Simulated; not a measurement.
# LiMg11F24, r2SCAN: a self-consistent calculation at fixed positions

Program: an electronic-structure code (development build), plane waves with its own PAW datasets. The cell is a crystal's, with a point defect. It was generated, and needn't be a real material.

## Input

Lengths are in Å, energies in eV and positions fractional. Keys for the starting density, mixing and convergence are left out.

```yaml
crystal:
  lattice:
    - [4.58277777, 4.58277777, 0.0]
    - [-4.58277777, 4.58277777, 0.0]
    - [0.0, 0.0, 9.07389999]
  atoms:
    - { symbol: Li, position: [0.0, 0.0, 0.0] }
    - { symbol: Mg, position: [0.0, 0.0, 0.333333333] }
    - { symbol: Mg, position: [0.0, 0.0, 0.666666667] }
    - { symbol: Mg, position: [0.5, 0.5, 0.0] }
    - { symbol: Mg, position: [0.5, 0.5, 0.333333333] }
    - { symbol: Mg, position: [0.5, 0.5, 0.666666667] }
    - { symbol: Mg, position: [0.5, 0.0, 0.166666667] }
    - { symbol: Mg, position: [0.5, 0.0, 0.5] }
    - { symbol: Mg, position: [0.5, 0.0, 0.833333333] }
    - { symbol: Mg, position: [0.0, 0.5, 0.166666667] }
    - { symbol: Mg, position: [0.0, 0.5, 0.5] }
    - { symbol: Mg, position: [0.0, 0.5, 0.833333333] }
    - { symbol: F, position: [0.300559197, 0.0, 0.0], spin: 0.1667 }
    - { symbol: F, position: [0.304, 0.0, 0.333333333] }
    - { symbol: F, position: [0.304, 0.0, 0.666666667] }
    - { symbol: F, position: [0.804, 0.5, 0.0] }
    - { symbol: F, position: [0.804, 0.5, 0.333333333] }
    - { symbol: F, position: [0.804, 0.5, 0.666666667] }
    - { symbol: F, position: [0.699440803, 0.0, 0.0], spin: 0.1667 }
    - { symbol: F, position: [0.696, 0.0, 0.333333333] }
    - { symbol: F, position: [0.696, 0.0, 0.666666667] }
    - { symbol: F, position: [0.196, 0.5, 0.0] }
    - { symbol: F, position: [0.196, 0.5, 0.333333333] }
    - { symbol: F, position: [0.196, 0.5, 0.666666667] }
    - { symbol: F, position: [0.5, 0.696, 0.166666667] }
    - { symbol: F, position: [0.5, 0.696, 0.5] }
    - { symbol: F, position: [0.5, 0.696, 0.833333333] }
    - { symbol: F, position: [0.0, 0.193786969, 0.164784837], spin: 0.1667 }
    - { symbol: F, position: [0.0, 0.196, 0.5] }
    - { symbol: F, position: [0.0, 0.193786969, 0.835215163], spin: 0.1667 }
    - { symbol: F, position: [0.5, 0.304, 0.166666667] }
    - { symbol: F, position: [0.5, 0.304, 0.5] }
    - { symbol: F, position: [0.5, 0.304, 0.833333333] }
    - { symbol: F, position: [0.0, 0.806213031, 0.164784837], spin: 0.1667 }
    - { symbol: F, position: [0.0, 0.804, 0.5] }
    - { symbol: F, position: [0.0, 0.806213031, 0.835215163], spin: 0.1667 }
kpoints:
  mp_grid: { grid: [3, 3, 2], shift: [0.5, 0.5, 0.0] }
magnetization:
  spin_polarized: true
scf:
  occupations: { method: fermi_dirac }
hamiltonian:
  pseudopotentials: { kind: paw }
  xc: r2scan
basis:
  ecutwfc: 500
```

## Result

- Free energy: -40891.9610 eV per cell, -1135.8878 eV per atom (its zero depends on the PAW datasets)
- Energy extrapolated to zero smearing: -40891.8435 eV per cell
- Valence electrons: 281
- k-points at the start of the run: 8
- Spin: collinear

Electrons near each atom are the smooth valence density's integral over a sphere (radii in Å: Li 1.40, Mg 1.40, F 0.96). The spheres may overlap, only waves up to 11 Å⁻¹ are summed, and the values aren't ionic charges. The spin moments are the program's own, from other spheres that don't overlap.

| Atom | Electrons | Spin moment, μB |
|---|---|---|
| Li 1 | 3.95 | 0.00 |
| Mg 2 | 9.98 | 0.00 |
| Mg 3 | 9.98 | 0.00 |
| Mg 4 | 10.00 | 0.00 |
| Mg 5 | 10.00 | 0.00 |
| Mg 6 | 10.00 | 0.00 |
| Mg 7 | 9.96 | 0.00 |
| Mg 8 | 10.00 | 0.00 |
| Mg 9 | 9.96 | 0.00 |
| Mg 10 | 9.96 | 0.00 |
| Mg 11 | 10.00 | 0.00 |
| Mg 12 | 9.96 | 0.00 |
| F 13 | 6.73 | 0.13 |
| F 14 | 6.81 | 0.01 |
| F 15 | 6.81 | 0.01 |
| F 16 | 6.81 | 0.02 |
| F 17 | 6.81 | 0.01 |
| F 18 | 6.81 | 0.01 |
| F 19 | 6.73 | 0.13 |
| F 20 | 6.81 | 0.01 |
| F 21 | 6.81 | 0.01 |
| F 22 | 6.81 | 0.02 |
| F 23 | 6.81 | 0.01 |
| F 24 | 6.81 | 0.01 |
| F 25 | 6.81 | 0.01 |
| F 26 | 6.82 | 0.00 |
| F 27 | 6.81 | 0.01 |
| F 28 | 6.74 | 0.12 |
| F 29 | 6.82 | 0.00 |
| F 30 | 6.74 | 0.12 |
| F 31 | 6.81 | 0.01 |
| F 32 | 6.82 | 0.00 |
| F 33 | 6.81 | 0.01 |
| F 34 | 6.74 | 0.12 |
| F 35 | 6.82 | 0.00 |
| F 36 | 6.74 | 0.12 |

Long-wave Fourier components of the smooth valence density, as its integral over the cell times exp(-iG·r), in electrons:

| h k l | d, Å | Re | Im |
|---|---|---|---|
| 0 0 1 | 9.074 | -6.31 | 0.00 |
| 0 1 0 | 6.481 | -5.98 | 0.00 |
| 1 0 0 | 6.481 | -6.03 | 0.00 |
| 0 1 1 | 5.274 | -5.86 | 0.00 |
| 0 1 -1 | 5.274 | -5.86 | 0.00 |
| 1 0 1 | 5.274 | -5.56 | 0.00 |
| 1 0 -1 | 5.274 | -5.56 | 0.00 |
| 1 1 0 | 4.583 | -5.32 | 0.00 |
| 1 -1 0 | 4.583 | -5.32 | 0.00 |
| 0 0 2 | 4.537 | -5.36 | 0.00 |
| 1 1 1 | 4.091 | -5.24 | 0.00 |
| 1 1 -1 | 4.091 | -5.24 | 0.00 |
| 1 -1 1 | 4.091 | -5.24 | 0.00 |
| 1 -1 -1 | 4.091 | -5.24 | 0.00 |

This state isn't known to be the ground state.
